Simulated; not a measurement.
# SrFeO2, a composed functional: a self-consistent calculation at fixed positions

Program: an electronic-structure code (development build), plane waves with its own PAW datasets. The cell matches entry 4124111 of the Crystallography Open Database, at 1.003 times its volume per atom.

## Input

Lengths are in Å, energies in eV and positions fractional. Keys for the starting density, mixing and convergence are left out.

```yaml
crystal:
  lattice:
    - [3.995424, 0.0, 0.0]
    - [0.0, 3.995424, 0.0]
    - [0.0, 0.0, 3.478601]
  atoms:
    - { symbol: Sr, position: [0.5, 0.5, 0.5] }
    - { symbol: Fe, position: [0.0, 0.0, 0.0], spin: 4.0 }
    - { symbol: O, position: [0.5, 0.0, 0.0] }
    - { symbol: O, position: [0.0, 0.5, 0.0] }
kpoints:
  mp_grid: { grid: [5, 5, 5], shift: [0, 0, 0] }
magnetization:
  spin_polarized: true
scf:
  occupations: { method: fermi_dirac }
hamiltonian:
  pseudopotentials: { kind: paw }
  xc:
    exchange: pbe
    correlation: pbe
    exx: { coeff: 0.271, omega: 0.211 }
basis:
  ecutwfc: 420
```

## Result

- Free energy: -9164.1166 eV per cell, -2291.0291 eV per atom (its zero depends on the PAW datasets)
- Energy extrapolated to zero smearing: -9164.1165 eV per cell
- Valence electrons: 38
- k-points at the start of the run: 18
- Spin: collinear
- Total spin moment of the cell: about 4.0 μB

Electrons near each atom are the smooth valence density's integral over a sphere (radii in Å: Sr 1.40, Fe 1.40, O 0.95). The spheres may overlap, only waves up to 11 Å⁻¹ are summed, and the values aren't ionic charges. The spin moments are the program's own, from other spheres that don't overlap.

| Atom | Electrons | Spin moment, μB |
|---|---|---|
| Sr 1 | 8.09 | -0.01 |
| Fe 2 | 15.67 | 3.46 |
| O 3 | 5.74 | 0.15 |
| O 4 | 5.74 | 0.15 |

Long-wave Fourier components of the smooth valence density, as its integral over the cell times exp(-iG·r), in electrons:

| h k l | d, Å | Re | Im |
|---|---|---|---|
| 0 1 0 | 3.995 | 6.63 | 0.00 |
| 1 0 0 | 3.995 | 6.63 | 0.00 |
| 0 0 1 | 3.479 | 16.6 | 0.00 |
| 1 1 0 | 2.825 | 6.47 | 0.00 |
| 1 -1 0 | 2.825 | 6.47 | 0.00 |
| 0 1 1 | 2.624 | 14.3 | 0.00 |
| 0 1 -1 | 2.624 | 14.3 | 0.00 |
| 1 0 1 | 2.624 | 14.3 | 0.00 |
| 1 0 -1 | 2.624 | 14.3 | 0.00 |
| 1 1 1 | 2.193 | -0.59 | 0.00 |
| 1 1 -1 | 2.193 | -0.59 | 0.00 |
| 1 -1 1 | 2.193 | -0.59 | 0.00 |
| 1 -1 -1 | 2.193 | -0.59 | 0.00 |
| 0 2 0 | 1.998 | 16.9 | 0.00 |

This state isn't known to be the ground state.
